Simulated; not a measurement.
# SbYbPd, PBE with spin-orbit coupling: a self-consistent calculation at fixed positions

Program: an electronic-structure code (development build), plane waves with its own PAW datasets. The cell is strained, with displaced atoms. It was generated, and needn't be a real material.

## Input

Lengths are in Å, energies in eV and positions fractional. Keys for the starting density, mixing and convergence are left out.

```yaml
crystal:
  lattice:
    - [0.049189, 3.194286, 3.127609]
    - [3.17954, 0.051176, 3.125623]
    - [3.196829, 3.209589, 0.033886]
  atoms:
    - { symbol: Sb, position: [0.527413, 0.517495, 0.481927] }
    - { symbol: Yb, position: [0.006136, 0.015108, 0.974743], spin: 1, spin_axis: [0.70568, 0.70849, 0.00748] }
    - { symbol: Pd, position: [0.230255, 0.27078, 0.230468], spin: 1, spin_axis: [0.70568, 0.70849, 0.00748] }
kpoints:
  mp_grid: { grid: [5, 5, 5], shift: [0.5, 0.5, 0.0] }
magnetization:
  noncollinear: true
  spin_orbit: true
scf:
  occupations: { method: cold, width: 0.1679 }
hamiltonian:
  pseudopotentials: { kind: paw_fr }
  xc: pbe
basis:
  ecutwfc: 420
```

## Result

- Free energy: -27274.9243 eV per cell, -9091.6414 eV per atom (its zero depends on the PAW datasets)
- Energy extrapolated to zero smearing: -27274.9417 eV per cell
- Valence electrons: 57
- k-points at the start of the run: 125
- Spin: spinor wavefunctions
- Total spin moment of the cell: about (0.0, 0.0, 0.0) μB

Electrons near each atom are the smooth valence density's integral over a sphere (radii in Å: Sb 1.40, Yb 1.40, Pd 1.40). The spheres may overlap, only waves up to 11 Å⁻¹ are summed, and the values aren't ionic charges. The spin moments are the program's own, under a smooth weight round each atom that overlaps its neighbours', so an atom can show some of a neighbour's spin and they needn't add up to the total.

| Atom | Electrons | Spin moment (x, y, z), μB |
|---|---|---|
| Sb 1 | 13.39 | 0.00, 0.00, 0.00 |
| Yb 2 | 22.24 | 0.01, 0.01, 0.01 |
| Pd 3 | 17.69 | 0.00, 0.00, 0.00 |

Long-wave Fourier components of the smooth valence density, as its integral over the cell times exp(-iG·r), in electrons:

| h k l | d, Å | Re | Im |
|---|---|---|---|
| 1 1 1 | 3.688 | 6.47 | 15.5 |
| 0 0 1 | 3.635 | 9.34 | -11.5 |
| 1 0 0 | 3.613 | 9.67 | -12.1 |
| 0 1 0 | 3.610 | 6.11 | -13.7 |
| 1 0 1 | 3.176 | 14.3 | -1.50 |
| 0 1 1 | 3.163 | 14.0 | 1.21 |
| 1 1 0 | 3.109 | 13.4 | -4.70 |
| 1 1 2 | 2.265 | 28.4 | 4.14 |
| 2 1 1 | 2.234 | 27.8 | -0.33 |
| 1 2 1 | 2.228 | 28.0 | -2.86 |
| 1 -1 0 | 2.218 | 27.9 | 2.49 |
| 0 1 -1 | 2.209 | 27.2 | -6.85 |
| 1 0 -1 | 2.206 | 27.5 | -4.38 |
| 2 1 2 | 1.929 | 8.31 | -3.54 |

This state isn't known to be the ground state.
